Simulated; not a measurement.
# CdGa2Te4S, PBE0: a self-consistent calculation at fixed positions

Program: an electronic-structure code (development build), plane waves with its own PAW datasets. The cell is a crystal's, with a point defect. It was generated, and needn't be a real material.

## Input

Lengths are in Å, energies in eV and positions fractional. Keys for the starting density, mixing and convergence are left out.

```yaml
crystal:
  lattice:
    - [-0.018349, 6.339571, 0.071409]
    - [6.367539, -0.018349, -0.002235]
    - [3.176762, 3.091406, -6.109853]
  atoms:
    - { symbol: Cd, position: [0.029072, 0.019595, 0.968661] }
    - { symbol: Ga, position: [0.743024, 0.251133, 0.491738] }
    - { symbol: Ga, position: [0.513625, 0.502663, 0.988827] }
    - { symbol: Te, position: [0.414576, 0.413317, 0.723841] }
    - { symbol: Te, position: [0.594098, 0.084866, 0.291137] }
    - { symbol: Te, position: [0.859343, 0.871373, 0.747682] }
    - { symbol: Te, position: [0.100571, 0.608394, 0.284616] }
    - { symbol: S, position: [0.578728, 0.574598, 0.272012] }
kpoints:
  mp_grid: { grid: [2, 2, 2], shift: [0, 0, 0] }
magnetization:
  spin_polarized: false
scf:
  occupations: { method: fermi_dirac }
hamiltonian:
  pseudopotentials: { kind: paw }
  xc: pbe0
total_charge: 1
basis:
  ecutwfc: 420
```

## Result

The hybrid ran on the mesh above. Its free energy and density were then corrected to a 3×3×3 mesh, by adding the change that a PBE run showed between the two meshes.

- Free energy: -44668.3286 eV per cell, -5583.5411 eV per atom (its zero depends on the PAW datasets)
- Valence electrons: 115
- k-points at the start of the run: 8
- Spin: not polarised

Electrons near each atom are the smooth valence density's integral over a sphere (radii in Å: Cd 1.40, Ga 1.40, Te 1.40, S 1.32). The spheres may overlap, only waves up to 11 Å⁻¹ are summed, and the values aren't ionic charges.

| Atom | Electrons |
|---|---|
| Cd 1 | 18.62 |
| Ga 2 | 11.99 |
| Ga 3 | 11.86 |
| Te 4 | 14.08 |
| Te 5 | 13.97 |
| Te 6 | 14.07 |
| Te 7 | 13.98 |
| S 8 | 5.11 |

Long-wave Fourier components of the smooth valence density, as its integral over the cell times exp(-iG·r), in electrons:

| h k l | d, Å | Re | Im |
|---|---|---|---|
| 0 0 1 | 6.143 | 7.85 | -0.56 |
| 1 0 0 | 5.685 | -2.04 | 14.5 |
| 0 1 1 | 5.655 | 8.11 | 13.8 |
| 0 1 0 | 5.652 | 0.65 | -6.79 |
| 1 0 1 | 5.582 | 8.14 | -8.94 |
| 1 -1 0 | 4.505 | 20.4 | -1.45 |
| 1 1 1 | 4.479 | 13.0 | 0.12 |
| 1 -1 -1 | 3.662 | 37.8 | -44.5 |
| 1 1 0 | 3.646 | 32.3 | 32.8 |
| 1 -1 1 | 3.605 | 36.5 | 42.1 |
| 1 1 2 | 3.593 | 30.6 | -36.4 |
| 1 0 -1 | 3.476 | 7.89 | -13.8 |
| 0 1 2 | 3.446 | 6.91 | -8.98 |
| 0 1 -1 | 3.444 | 5.59 | 5.92 |

This state isn't known to be the ground state.
